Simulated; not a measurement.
# TlO4Cl, r2SCAN with spin-orbit coupling: a self-consistent calculation at fixed positions

Program: an electronic-structure code (development build), plane waves with its own PAW datasets. The cell is a crystal's, with a point defect. It was generated, and needn't be a real material.

## Input

Lengths are in Å, energies in eV and positions fractional. Keys for the starting density, mixing and convergence are left out.

```yaml
crystal:
  lattice:
    - [-0.017106, 3.733025, 3.801286]
    - [3.737309, 0.045626, 3.738555]
    - [3.701707, 3.634691, 0.081227]
  atoms:
    - { symbol: Tl, position: [0.492815, 0.507047, 0.505948] }
    - { symbol: O, position: [0.993597, 0.004825, 0.004038] }
    - { symbol: O, position: [0.126531, 0.127376, 0.12651] }
    - { symbol: O, position: [0.610208, 0.128426, 0.126078] }
    - { symbol: Cl, position: [0.12789, 0.127277, 0.619975] }
    - { symbol: O, position: [0.126423, 0.623239, 0.123425] }
kpoints:
  mp_grid: { grid: [4, 4, 4], shift: [0.0, 0.0, 0.0] }
magnetization:
  noncollinear: true
  spin_orbit: true
scf:
  occupations: { method: fermi_dirac }
hamiltonian:
  pseudopotentials: { kind: paw_fr }
  xc: r2scan
basis:
  ecutwfc: 500
```

## Result

- Free energy: -14766.2550 eV per cell, -2461.0425 eV per atom (its zero depends on the PAW datasets)
- Energy extrapolated to zero smearing: -14766.2046 eV per cell
- Valence electrons: 44
- k-points at the start of the run: 36
- Spin: spinor wavefunctions, with every site's spin moment under 0.01 μB

Electrons near each atom are the smooth valence density's integral over a sphere (radii in Å: Tl 1.40, O 0.95, Cl 1.28). The spheres may overlap, only waves up to 11 Å⁻¹ are summed, and the values aren't ionic charges.

| Atom | Electrons |
|---|---|
| Tl 1 | 11.09 |
| O 2 | 5.64 |
| O 3 | 5.37 |
| O 4 | 5.35 |
| Cl 5 | 6.58 |
| O 6 | 5.38 |

Long-wave Fourier components of the smooth valence density, as its integral over the cell times exp(-iG·r), in electrons:

| h k l | d, Å | Re | Im |
|---|---|---|---|
| 1 0 0 | 4.348 | 2.17 | -7.74 |
| 1 1 1 | 4.321 | 2.22 | 7.67 |
| 0 1 0 | 4.250 | 2.40 | -6.92 |
| 0 0 1 | 4.195 | 3.10 | -7.40 |
| 0 1 1 | 3.728 | 12.5 | -1.52 |
| 1 1 0 | 3.727 | 12.4 | 0.66 |
| 1 0 1 | 3.659 | 12.3 | -0.53 |
| 2 1 1 | 2.663 | 8.27 | -0.35 |
| 1 2 1 | 2.643 | 8.11 | -0.43 |
| 1 -1 0 | 2.630 | 8.06 | 0.44 |
| 1 0 -1 | 2.629 | 10.5 | 0.40 |
| 1 1 2 | 2.592 | 10.3 | -0.18 |
| 0 1 -1 | 2.562 | 10.2 | -0.03 |
| 2 2 1 | 2.269 | -7.73 | 5.89 |

This state isn't known to be the ground state.
